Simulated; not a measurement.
# Tl4Hf2Se5, a composed functional: a self-consistent calculation at fixed positions

Program: an electronic-structure code (development build), plane waves with its own PAW datasets. The cell is a crystal's, with a point defect. It was generated, and needn't be a real material.

## Input

Lengths are in Å, energies in eV and positions fractional. Keys for the starting density, mixing and convergence are left out.

```yaml
crystal:
  lattice:
    - [8.116752, 0.004571, 0.055502]
    - [0.002176, 3.90586, -0.015076]
    - [-1.296511, -0.041686, 10.455976]
  atoms:
    - { symbol: Tl, position: [0.055695, 0.248644, 0.664906] }
    - { symbol: Tl, position: [0.912109, 0.751764, 0.343318] }
    - { symbol: Tl, position: [0.742222, 0.264859, 0.000128] }
    - { symbol: Tl, position: [0.258183, 0.745071, 0.993555] }
    - { symbol: Hf, position: [0.407217, 0.201652, 0.328248] }
    - { symbol: Hf, position: [0.58726, 0.778938, 0.649664] }
    - { symbol: Se, position: [0.132612, 0.267347, 0.178545] }
    - { symbol: Se, position: [0.852511, 0.744731, 0.802219] }
    - { symbol: Se, position: [0.453332, 0.287926, 0.790687] }
    - { symbol: Se, position: [0.689889, 0.250626, 0.50017] }
    - { symbol: Se, position: [0.31044, 0.758072, 0.494817] }
kpoints:
  mp_grid: { grid: [3, 5, 2], shift: [0.5, 0.5, 0.0] }
magnetization:
  spin_polarized: false
scf:
  occupations: { method: fermi_dirac, width: 0.0265 }
  lower_state_search: "off"
hamiltonian:
  pseudopotentials: { kind: paw }
  xc: { exchange: r2scan, correlation: pbesol }
total_charge: -2
basis:
  ecutwfc: 500
```

## Result

- Free energy: -104791.4207 eV per cell, -9526.4928 eV per atom (its zero depends on the PAW datasets)
- Energy extrapolated to zero smearing: -104791.4116 eV per cell
- Valence electrons: 186
- k-points at the start of the run: 16
- Spin: not polarised

Electrons near each atom are the smooth valence density's integral over a sphere (radii in Å: Tl 1.40, Hf 1.40, Se 1.40). The spheres may overlap, only waves up to 11 Å⁻¹ are summed, and the values aren't ionic charges.

| Atom | Electrons |
|---|---|
| Tl 1 | 11.23 |
| Tl 2 | 11.22 |
| Tl 3 | 11.24 |
| Tl 4 | 11.25 |
| Hf 5 | 23.80 |
| Hf 6 | 23.98 |
| Se 7 | 15.16 |
| Se 8 | 15.23 |
| Se 9 | 15.18 |
| Se 10 | 15.31 |
| Se 11 | 15.26 |

Long-wave Fourier components of the smooth valence density, as its integral over the cell times exp(-iG·r), in electrons:

| h k l | d, Å | Re | Im |
|---|---|---|---|
| 0 0 1 | 10.464 | -30.3 | 14.1 |
| 1 0 0 | 8.062 | -27.6 | -2.08 |
| 1 0 -1 | 6.779 | 53.8 | 7.39 |
| 1 0 1 | 6.055 | -6.03 | -15.9 |
| 0 0 2 | 5.232 | -11.7 | 3.85 |
| 1 0 -2 | 4.642 | -5.76 | 10.5 |
| 1 0 2 | 4.173 | -1.36 | -2.69 |
| 2 0 0 | 4.031 | -2.42 | 9.54 |
| 2 0 -1 | 3.917 | -25.1 | -10.2 |
| 0 1 0 | 3.906 | 4.51 | -11.4 |
| 0 1 -1 | 3.669 | 20.6 | -2.89 |
| 0 1 1 | 3.650 | -36.4 | -11.4 |
| 2 0 1 | 3.623 | 0.02 | 10.9 |
| 1 1 0 | 3.515 | -16.3 | 7.67 |

This state isn't known to be the ground state.
